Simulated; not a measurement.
# Cu3Mg, a composed functional: a self-consistent calculation at fixed positions

Program: an electronic-structure code (development build), plane waves with its own PAW datasets. The cell is a known structure type with other elements put in, then strained and with its atoms displaced. It was generated, and needn't be a real material.

## Input

Lengths are in Å, energies in eV and positions fractional. Keys for the starting density, mixing and convergence are left out.

```yaml
crystal:
  lattice:
    - [3.93034, -0.013195, -0.015953]
    - [-0.013195, 3.698772, -0.023688]
    - [-0.015953, -0.023688, 3.697689]
  atoms:
    - { symbol: Cu, position: [0.037539, 0.452935, 0.493529] }
    - { symbol: Cu, position: [0.5287, 0.036272, 0.470562] }
    - { symbol: Cu, position: [0.476394, 0.46463, 0.975754] }
    - { symbol: Mg, position: [0.989083, 0.958419, 0.032811] }
kpoints:
  mp_grid: { grid: [3, 3, 3], shift: [0, 0, 0] }
magnetization:
  spin_polarized: false
scf:
  occupations: { method: cold, width: 0.0681 }
hamiltonian:
  pseudopotentials: { kind: paw }
  xc: { exchange: pbe, correlation: pbe, exx: { coeff: 0.393 } }
basis:
  ecutwfc: 420
```

## Result

The hybrid ran on the mesh above. Its free energy and density were then corrected to a 5×5×5 mesh, by adding the change that a PBE run showed between the two meshes.

- Free energy: -21795.7964 eV per cell, -5448.9491 eV per atom (its zero depends on the PAW datasets)
- Valence electrons: 67
- k-points at the start of the run: 14
- Spin: not polarised

Electrons near each atom are the smooth valence density's integral over a sphere (radii in Å: Cu 1.40, Mg 1.40). The spheres may overlap, only waves up to 11 Å⁻¹ are summed, and the values aren't ionic charges.

| Atom | Electrons |
|---|---|
| Cu 1 | 18.69 |
| Cu 2 | 18.71 |
| Cu 3 | 18.68 |
| Mg 4 | 9.28 |

Long-wave Fourier components of the smooth valence density, as its integral over the cell times exp(-iG·r), in electrons:

| h k l | d, Å | Re | Im |
|---|---|---|---|
| 1 0 0 | 3.930 | -8.27 | -2.73 |
| 0 1 0 | 3.699 | -7.72 | -9.75 |
| 0 0 1 | 3.697 | -8.19 | -2.77 |
| 1 0 -1 | 2.704 | -7.82 | 0.69 |
| 1 -1 0 | 2.703 | -5.40 | 4.10 |
| 1 1 0 | 2.684 | -7.25 | 11.9 |
| 1 0 1 | 2.682 | -6.28 | -2.29 |
| 0 1 -1 | 2.632 | -7.02 | 11.0 |
| 0 1 1 | 2.598 | -6.83 | 0.45 |
| 1 1 -1 | 2.188 | 39.5 | -0.85 |
| 1 -1 1 | 2.186 | 40.4 | -4.33 |
| 1 -1 -1 | 2.178 | 40.2 | -10.9 |
| 1 1 1 | 2.157 | 40.3 | 5.34 |
| 2 0 0 | 1.965 | 37.1 | -5.04 |

This state isn't known to be the ground state.
